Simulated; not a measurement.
# S8Lu4Cd2, revPBE: a self-consistent calculation at fixed positions

Program: an electronic-structure code (development build), plane waves with its own PAW datasets. The cell is disordered. It was generated, and needn't be a real material.

## Input

Lengths are in Å, energies in eV and positions fractional. Keys for the starting density, mixing and convergence are left out.

```yaml
crystal:
  lattice:
    - [8.546623, 0.209348, -0.463945]
    - [1.054786, 5.547833, 1.091659]
    - [0.942542, 0.984175, 7.131584]
  atoms:
    - { symbol: S, position: [0.474865, 0.813194, 0.469208] }
    - { symbol: S, position: [0.351135, 0.297973, 0.941869] }
    - { symbol: S, position: [0.165252, 0.043136, 0.136012] }
    - { symbol: S, position: [0.964048, 0.188731, 0.3504] }
    - { symbol: S, position: [0.081944, 0.659666, 0.353121] }
    - { symbol: S, position: [0.148091, 0.651621, 0.955814] }
    - { symbol: S, position: [0.808818, 0.590987, 0.359228] }
    - { symbol: S, position: [0.574904, 0.999782, 0.13393] }
    - { symbol: Lu, position: [0.644107, 0.305807, 0.706317] }
    - { symbol: Lu, position: [0.131199, 0.184385, 0.697883] }
    - { symbol: Lu, position: [0.40269, 0.373594, 0.31649] }
    - { symbol: Lu, position: [0.882558, 0.752882, 0.681394] }
    - { symbol: Cd, position: [0.890656, 0.948772, 0.044825] }
    - { symbol: Cd, position: [0.732111, 0.429633, 0.081771] }
kpoints:
  mp_grid: { grid: [2, 4, 3], shift: [0.0, 0.5, 0.5] }
magnetization:
  spin_polarized: false
scf:
  occupations: { method: fermi_dirac }
  lower_state_search: "off"
hamiltonian:
  pseudopotentials: { kind: paw }
  xc: revpbe
basis:
  ecutwfc: 420
```

## Result

- Free energy: -82723.2956 eV per cell, -5908.8068 eV per atom (its zero depends on the PAW datasets)
- Energy extrapolated to zero smearing: -82723.1570 eV per cell
- Valence electrons: 188
- k-points at the start of the run: 12
- Spin: not polarised

Electrons near each atom are the smooth valence density's integral over a sphere (radii in Å: S 1.32, Lu 1.40, Cd 1.40). The spheres may overlap, only waves up to 11 Å⁻¹ are summed, and the values aren't ionic charges.

| Atom | Electrons |
|---|---|
| S 1 | 5.15 |
| S 2 | 5.29 |
| S 3 | 5.26 |
| S 4 | 5.26 |
| S 5 | 5.32 |
| S 6 | 5.24 |
| S 7 | 5.31 |
| S 8 | 5.24 |
| Lu 9 | 22.71 |
| Lu 10 | 22.66 |
| Lu 11 | 22.63 |
| Lu 12 | 22.74 |
| Cd 13 | 18.83 |
| Cd 14 | 18.77 |

Long-wave Fourier components of the smooth valence density, as its integral over the cell times exp(-iG·r), in electrons:

| h k l | d, Å | Re | Im |
|---|---|---|---|
| 1 0 0 | 8.394 | 16.6 | 26.1 |
| 0 0 1 | 6.825 | 3.36 | 11.8 |
| 1 0 1 | 5.332 | -3.35 | 38.4 |
| 0 1 0 | 5.318 | -10.5 | -31.1 |
| 1 0 -1 | 5.260 | 19.1 | -7.14 |
| 0 1 1 | 5.098 | 14.8 | 14.4 |
| 1 1 0 | 4.911 | 12.9 | 23.1 |
| 1 1 1 | 4.762 | 24.0 | -6.86 |
| 2 0 0 | 4.197 | -5.51 | 7.07 |
| 1 -1 0 | 4.165 | 46.1 | -38.6 |
| 1 -1 -1 | 4.041 | -17.7 | -4.88 |
| 0 1 -1 | 3.647 | 5.31 | -10.7 |
| 2 1 0 | 3.629 | -22.6 | 10.6 |
| 2 0 1 | 3.597 | 15.3 | -5.26 |

This state isn't known to be the ground state.
